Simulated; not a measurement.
# ZrY2Cl6, r2SCAN0: a self-consistent calculation at fixed positions

Program: an electronic-structure code (development build), plane waves with its own PAW datasets. The cell is a known structure type with other elements put in, at an estimated volume. It was generated, and needn't be a real material.

## Input

Lengths are in Å, energies in eV and positions fractional. Keys for the starting density, mixing and convergence are left out.

```yaml
crystal:
  lattice:
    - [0.0, 5.071239, 5.071239]
    - [5.071239, 0.0, 5.071239]
    - [5.071239, 5.071239, 0.0]
  atoms:
    - { symbol: Zr, position: [0.0, 0.0, 0.0] }
    - { symbol: "Y", position: [0.25, 0.25, 0.25] }
    - { symbol: "Y", position: [0.75, 0.75, 0.75] }
    - { symbol: Cl, position: [0.765, 0.235, 0.235] }
    - { symbol: Cl, position: [0.235, 0.765, 0.235] }
    - { symbol: Cl, position: [0.235, 0.765, 0.765] }
    - { symbol: Cl, position: [0.765, 0.235, 0.765] }
    - { symbol: Cl, position: [0.235, 0.235, 0.765] }
    - { symbol: Cl, position: [0.765, 0.765, 0.235] }
kpoints:
  mp_grid: { grid: [2, 2, 2], shift: [0, 0, 0] }
magnetization:
  spin_polarized: false
scf:
  occupations: { method: fermi_dirac }
hamiltonian:
  pseudopotentials: { kind: paw }
  xc: r2scan0
basis:
  ecutwfc: 500
```

## Result

The hybrid ran on the mesh above. Its free energy and density were then corrected to a 3×3×3 mesh, by adding the change that an r2SCAN run showed between the two meshes.

- Free energy: -18423.2220 eV per cell, -2047.0247 eV per atom (its zero depends on the PAW datasets)
- Valence electrons: 76
- k-points at the start of the run: 3
- Spin: not polarised

Electrons near each atom are the smooth valence density's integral over a sphere (radii in Å: Zr 1.40, Y 1.40, Cl 1.28). The spheres may overlap, only waves up to 11 Å⁻¹ are summed, and the values aren't ionic charges.

| Atom | Electrons |
|---|---|
| Zr 1 | 10.39 |
| Y 2 | 8.52 |
| Y 3 | 8.52 |
| Cl 4 | 6.28 |
| Cl 5 | 6.28 |
| Cl 6 | 6.28 |
| Cl 7 | 6.28 |
| Cl 8 | 6.28 |
| Cl 9 | 6.28 |

Long-wave Fourier components of the smooth valence density, as its integral over the cell times exp(-iG·r), in electrons:

| h k l | d, Å | Re | Im |
|---|---|---|---|
| 0 0 1 | 5.856 | 12.8 | 0.00 |
| 0 1 0 | 5.856 | 12.8 | 0.00 |
| 1 0 0 | 5.856 | 12.8 | 0.00 |
| 1 1 1 | 5.856 | 12.8 | 0.00 |
| 0 1 1 | 5.071 | 4.75 | 0.00 |
| 1 0 1 | 5.071 | 4.75 | 0.00 |
| 1 1 0 | 5.071 | 4.75 | 0.00 |
| 0 1 -1 | 3.586 | 10.8 | 0.00 |
| 1 0 -1 | 3.586 | 10.8 | 0.00 |
| 1 1 2 | 3.586 | 10.8 | 0.00 |
| 1 2 1 | 3.586 | 10.8 | 0.00 |
| 1 -1 0 | 3.586 | 10.8 | 0.00 |
| 2 1 1 | 3.586 | 10.8 | 0.00 |
| 0 1 2 | 3.058 | 5.32 | 0.00 |

This state isn't known to be the ground state.
